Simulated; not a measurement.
# YbS2Na, a composed functional +U: a self-consistent calculation at fixed positions

Program: an electronic-structure code (development build), plane waves with its own PAW datasets. The cell is a slab in vacuum. It was generated, and needn't be a real material.

## Input

Lengths are in Å, energies in eV and positions fractional. Keys for the starting density, mixing and convergence are left out.

```yaml
crystal:
  lattice:
    - [3.927786, 0.0, 0.0]
    - [2.071202, -3.449325, 0.0]
    - [0.0, 0.0, 14.272705]
  atoms:
    - { symbol: Yb, position: [0.518923, 0.885342, 0.399576] }
    - { symbol: S, position: [0.848722, 0.154698, 0.312569] }
    - { symbol: S, position: [0.658798, 0.786628, 0.067231] }
    - { symbol: Na, position: [0.215009, 0.463351, 0.178128] }
kpoints:
  mp_grid: { grid: [5, 5, 1], shift: [0.5, 0.5, 0.0] }
magnetization:
  spin_polarized: true
scf:
  occupations: { method: gaussian, width: 0.1809 }
hamiltonian:
  pseudopotentials: { kind: paw }
  xc: { exchange: slater, correlation: lyp }
  hubbard: { projectors: atomic, sites: [{ species: Yb, l: f, u_eff: 6.8 }] }
basis:
  ecutwfc: 420
```

## Result

- Free energy: -16633.0931 eV per cell, -4158.2733 eV per atom (its zero depends on the PAW datasets)
- Energy extrapolated to zero smearing: -16633.0658 eV per cell
- Valence electrons: 45
- k-points at the start of the run: 13
- Spin: collinear
- Total spin moment of the cell: about 1.2 μB

Electrons near each atom are the smooth valence density's integral over a sphere (radii in Å: Yb 1.40, S 1.32, Na 1.40). The spheres may overlap, only waves up to 11 Å⁻¹ are summed, and the values aren't ionic charges. The spin moments are the program's own, from other spheres that don't overlap.

| Atom | Electrons | Spin moment, μB |
|---|---|---|
| Yb 1 | 22.28 | 0.00 |
| S 2 | 5.39 | 0.01 |
| S 3 | 4.88 | 0.76 |
| Na 4 | 8.39 | 0.01 |

Eigenvalues of the Hubbard occupation matrices (spin up; spin down):

- Yb 1 4f: 0.99 1.00 1.00 1.00 1.00 1.00 1.00; 0.99 1.00 1.00 1.00 1.00 1.00 1.00

Long-wave Fourier components of the smooth valence density, as the integral over the cell of the density times exp(-iG·r), in electrons:

| h k l | d, Å | Re | Im |
|---|---|---|---|
| 0 0 1 | 14.273 | -11.9 | -29.5 |
| 0 0 2 | 7.136 | 1.23 | 14.4 |
| 0 0 3 | 4.758 | 4.37 | -20.0 |
| 0 0 4 | 3.568 | -17.1 | 10.8 |
| 1 1 0 | 3.459 | -17.4 | -4.90 |
| 0 1 0 | 3.449 | 9.16 | 10.5 |
| 1 0 0 | 3.367 | -15.7 | 0.50 |
| 1 1 1 | 3.361 | 5.75 | 19.4 |
| 1 1 -1 | 3.361 | 7.19 | 0.31 |
| 0 1 1 | 3.353 | -9.45 | -9.98 |
| 0 1 -1 | 3.353 | -17.9 | -2.65 |
| 1 0 1 | 3.277 | 10.9 | 4.50 |
| 1 0 -1 | 3.277 | 13.9 | -11.2 |
| 1 1 2 | 3.112 | 7.26 | -14.2 |

This state isn't known to be the ground state.
